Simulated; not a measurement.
# Ag2O2S2La2, PBEsol: a self-consistent calculation at fixed positions

Program: an electronic-structure code (development build), plane waves with its own PAW datasets. The cell is strained, with displaced atoms. It was generated, and needn't be a real material.

## Input

Lengths are in Å, energies in eV and positions fractional. Keys for the starting density, mixing and convergence are left out.

```yaml
crystal:
  lattice:
    - [3.911798, -0.004393, -0.000558]
    - [-0.004393, 3.904914, -0.001943]
    - [-0.001245, -0.004337, 8.756387]
  atoms:
    - { symbol: Ag, position: [0.743983, 0.235845, 0.513363] }
    - { symbol: Ag, position: [0.247178, 0.796212, 0.496417] }
    - { symbol: O, position: [0.745847, 0.276009, 0.018149] }
    - { symbol: O, position: [0.303731, 0.753698, 0.009921] }
    - { symbol: S, position: [0.237383, 0.247522, 0.693726] }
    - { symbol: S, position: [0.76582, 0.770933, 0.315563] }
    - { symbol: La, position: [0.270084, 0.247051, 0.13911] }
    - { symbol: La, position: [0.720672, 0.771437, 0.861612] }
kpoints:
  mp_grid: { grid: [5, 5, 2], shift: [0.0, 0.5, 0.0] }
magnetization:
  spin_polarized: false
scf:
  occupations: { method: fermi_dirac, width: 0.0522 }
  lower_state_search: "off"
hamiltonian:
  pseudopotentials: { kind: paw }
  xc: pbesol
basis:
  ecutwfc: 420
```

## Result

- Free energy: -30268.6542 eV per cell, -3783.5818 eV per atom (its zero depends on the PAW datasets)
- Energy extrapolated to zero smearing: -30268.6542 eV per cell
- Valence electrons: 84
- k-points at the start of the run: 26
- Spin: not polarised

Electrons near each atom are the smooth valence density's integral over a sphere (radii in Å: Ag 1.40, O 0.95, S 1.32, La 1.40). The spheres may overlap, only waves up to 11 Å⁻¹ are summed, and the values aren't ionic charges.

| Atom | Electrons |
|---|---|
| Ag 1 | 18.31 |
| Ag 2 | 18.32 |
| O 3 | 5.77 |
| O 4 | 5.80 |
| S 5 | 5.45 |
| S 6 | 5.42 |
| La 7 | 8.53 |
| La 8 | 8.44 |

Long-wave Fourier components of the smooth valence density, as its integral over the cell times exp(-iG·r), in electrons:

| h k l | d, Å | Re | Im |
|---|---|---|---|
| 0 0 1 | 8.756 | -16.0 | 0.13 |
| 0 0 2 | 4.378 | 33.0 | -3.43 |
| 1 0 0 | 3.912 | -3.29 | 0.22 |
| 0 1 0 | 3.905 | 6.28 | -0.61 |
| 1 0 -1 | 3.572 | 0.10 | 0.32 |
| 1 0 1 | 3.571 | -5.65 | -0.11 |
| 0 1 -1 | 3.568 | -5.15 | 0.15 |
| 0 1 1 | 3.565 | -6.17 | 0.57 |
| 0 0 3 | 2.919 | -17.9 | -0.43 |
| 1 0 -2 | 2.917 | 5.90 | 0.13 |
| 1 0 2 | 2.917 | -9.82 | 0.40 |
| 0 1 -2 | 2.916 | 17.7 | -0.68 |
| 0 1 2 | 2.913 | -10.4 | 0.88 |
| 1 -1 0 | 2.767 | -20.2 | -1.67 |

This state isn't known to be the ground state.
